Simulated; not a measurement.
# Ni4Te4Se4Ge2, PBE: a self-consistent calculation at fixed positions

Program: an electronic-structure code (development build), plane waves with its own PAW datasets. The cell is disordered. It was generated, and needn't be a real material.

## Input

Lengths are in Å, energies in eV and positions fractional. Keys for the starting density, mixing and convergence are left out.

```yaml
crystal:
  lattice:
    - [8.403441, -0.001101, 0.980753]
    - [1.555858, 6.385599, -0.851564]
    - [0.402054, -0.265755, 6.663347]
  atoms:
    - { symbol: Ni, position: [0.637293, 0.445455, 0.448922] }
    - { symbol: Ni, position: [0.265856, 0.434597, 0.555577] }
    - { symbol: Te, position: [0.016345, 0.449745, 0.948381] }
    - { symbol: Te, position: [0.884393, 0.138964, 0.609521] }
    - { symbol: Se, position: [0.805103, 0.760998, 0.760885] }
    - { symbol: Se, position: [0.497729, 0.167502, 0.188739] }
    - { symbol: Se, position: [0.297391, 0.706981, 0.921979] }
    - { symbol: Se, position: [0.369677, 0.738953, 0.327198] }
    - { symbol: Ge, position: [0.25447, 0.048851, 0.704141] }
    - { symbol: Ge, position: [0.622461, 0.914803, 0.46814] }
    - { symbol: Ni, position: [0.03194, 0.693296, 0.362408] }
    - { symbol: Ni, position: [0.159183, 0.14408, 0.256552] }
    - { symbol: Te, position: [0.632862, 0.473932, 0.96702] }
    - { symbol: Te, position: [0.865124, 0.087153, 0.081274] }
kpoints:
  mp_grid: { grid: [3, 3, 3], shift: [0.5, 0.0, 0.5] }
magnetization:
  spin_polarized: false
scf:
  occupations: { method: fermi_dirac }
  lower_state_search: "off"
hamiltonian:
  pseudopotentials: { kind: paw }
  xc: pbe
basis:
  ecutwfc: 420
```

## Result

- Free energy: -81736.5682 eV per cell, -5838.3263 eV per atom (its zero depends on the PAW datasets)
- Energy extrapolated to zero smearing: -81736.3091 eV per cell
- Valence electrons: 228
- k-points at the start of the run: 14
- Spin: not polarised

Electrons near each atom are the smooth valence density's integral over a sphere (radii in Å: Ni 1.38, Te 1.40, Se 1.40, Ge 1.40). The spheres may overlap, only waves up to 11 Å⁻¹ are summed, and the values aren't ionic charges.

| Atom | Electrons |
|---|---|
| Ni 1 | 16.97 |
| Ni 2 | 16.98 |
| Te 3 | 13.92 |
| Te 4 | 13.96 |
| Se 5 | 14.79 |
| Se 6 | 14.76 |
| Se 7 | 14.73 |
| Se 8 | 14.76 |
| Ge 9 | 12.46 |
| Ge 10 | 12.45 |
| Ni 11 | 16.92 |
| Ni 12 | 16.98 |
| Te 13 | 13.88 |
| Te 14 | 13.91 |

Long-wave Fourier components of the smooth valence density, as its integral over the cell times exp(-iG·r), in electrons:

| h k l | d, Å | Re | Im |
|---|---|---|---|
| 1 0 0 | 8.061 | 4.22 | -7.41 |
| 0 0 1 | 6.446 | -18.6 | -15.1 |
| 0 1 0 | 6.339 | -6.63 | -1.35 |
| 1 1 0 | 5.733 | 13.7 | -1.11 |
| 1 0 1 | 5.668 | -2.60 | 17.3 |
| 0 1 -1 | 5.048 | 7.51 | 4.61 |
| 1 0 -1 | 4.575 | 19.8 | -5.91 |
| 1 -1 0 | 4.467 | 4.12 | 4.78 |
| 1 1 -1 | 4.340 | 4.15 | -3.84 |
| 1 1 1 | 4.231 | 11.1 | -21.2 |
| 1 -1 1 | 4.220 | -25.8 | 7.83 |
| 0 1 1 | 4.129 | -11.1 | -14.0 |
| 2 0 0 | 4.031 | -18.5 | -4.93 |
| 2 1 0 | 3.871 | -22.6 | 17.3 |

This state isn't known to be the ground state.
